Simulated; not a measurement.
# Zn4Ca2Sb4, a composed functional: a self-consistent calculation at fixed positions

Program: an electronic-structure code (development build), plane waves with its own PAW datasets. The cell is strained, with displaced atoms. It was generated, and needn't be a real material.

## Input

Lengths are in Å, energies in eV and positions fractional. Keys for the starting density, mixing and convergence are left out.

```yaml
crystal:
  lattice:
    - [6.591259, 3.819764, 0.002911]
    - [-2.161116, 3.757461, 0.0179]
    - [4.363591, 0.058618, 7.292686]
  atoms:
    - { symbol: Zn, position: [0.356406, 0.392489, 0.638067] }
    - { symbol: Zn, position: [0.844153, 0.796194, 0.634317] }
    - { symbol: Zn, position: [0.168711, 0.198133, 0.341154] }
    - { symbol: Zn, position: [0.682537, 0.601061, 0.339318] }
    - { symbol: Ca, position: [0.009415, 0.019385, 0.991385] }
    - { symbol: Ca, position: [0.462733, 0.595017, 0.016384] }
    - { symbol: Sb, position: [0.002171, 0.734649, 0.28562] }
    - { symbol: Sb, position: [0.525936, 0.219876, 0.283383] }
    - { symbol: Sb, position: [0.45892, 0.912106, 0.790597] }
    - { symbol: Sb, position: [0.969462, 0.325813, 0.717941] }
kpoints:
  mp_grid: { grid: [3, 4, 3], shift: [0.5, 0.5, 0.5] }
magnetization:
  spin_polarized: false
scf:
  occupations: { method: fermi_dirac }
  lower_state_search: "off"
hamiltonian:
  pseudopotentials: { kind: paw }
  xc: { exchange: r2scan, correlation: pbe }
basis:
  ecutwfc: 500
```

## Result

- Free energy: -42941.2581 eV per cell, -4294.1258 eV per atom (its zero depends on the PAW datasets)
- Energy extrapolated to zero smearing: -42941.2531 eV per cell
- Valence electrons: 128
- k-points at the start of the run: 18
- Spin: not polarised

Electrons near each atom are the smooth valence density's integral over a sphere (radii in Å: Zn 1.40, Ca 1.40, Sb 1.40). The spheres may overlap, only waves up to 11 Å⁻¹ are summed, and the values aren't ionic charges.

| Atom | Electrons |
|---|---|
| Zn 1 | 11.20 |
| Zn 2 | 11.40 |
| Zn 3 | 11.34 |
| Zn 4 | 11.68 |
| Ca 5 | 8.41 |
| Ca 6 | 8.52 |
| Sb 7 | 13.47 |
| Sb 8 | 13.57 |
| Sb 9 | 13.41 |
| Sb 10 | 13.31 |

Long-wave Fourier components of the smooth valence density, as its integral over the cell times exp(-iG·r), in electrons:

| h k l | d, Å | Re | Im |
|---|---|---|---|
| 0 0 1 | 7.300 | -14.2 | -2.36 |
| 1 0 1 | 6.756 | -3.29 | -4.66 |
| 1 0 0 | 6.752 | 0.73 | -0.48 |
| 0 1 0 | 4.165 | -2.96 | -1.04 |
| 0 1 -1 | 4.146 | 10.5 | 1.56 |
| 1 0 2 | 4.103 | 1.25 | -8.85 |
| 1 0 -1 | 4.100 | -7.34 | -4.13 |
| 2 0 1 | 3.809 | -20.5 | 3.13 |
| 1 1 0 | 3.773 | -13.1 | 0.26 |
| 1 -1 1 | 3.762 | -42.9 | -1.84 |
| 0 0 2 | 3.650 | -35.1 | 7.46 |
| 2 0 2 | 3.378 | 14.3 | 5.25 |
| 2 0 0 | 3.376 | 32.1 | 9.86 |
| 1 1 1 | 3.362 | 28.8 | -15.7 |

This state isn't known to be the ground state.
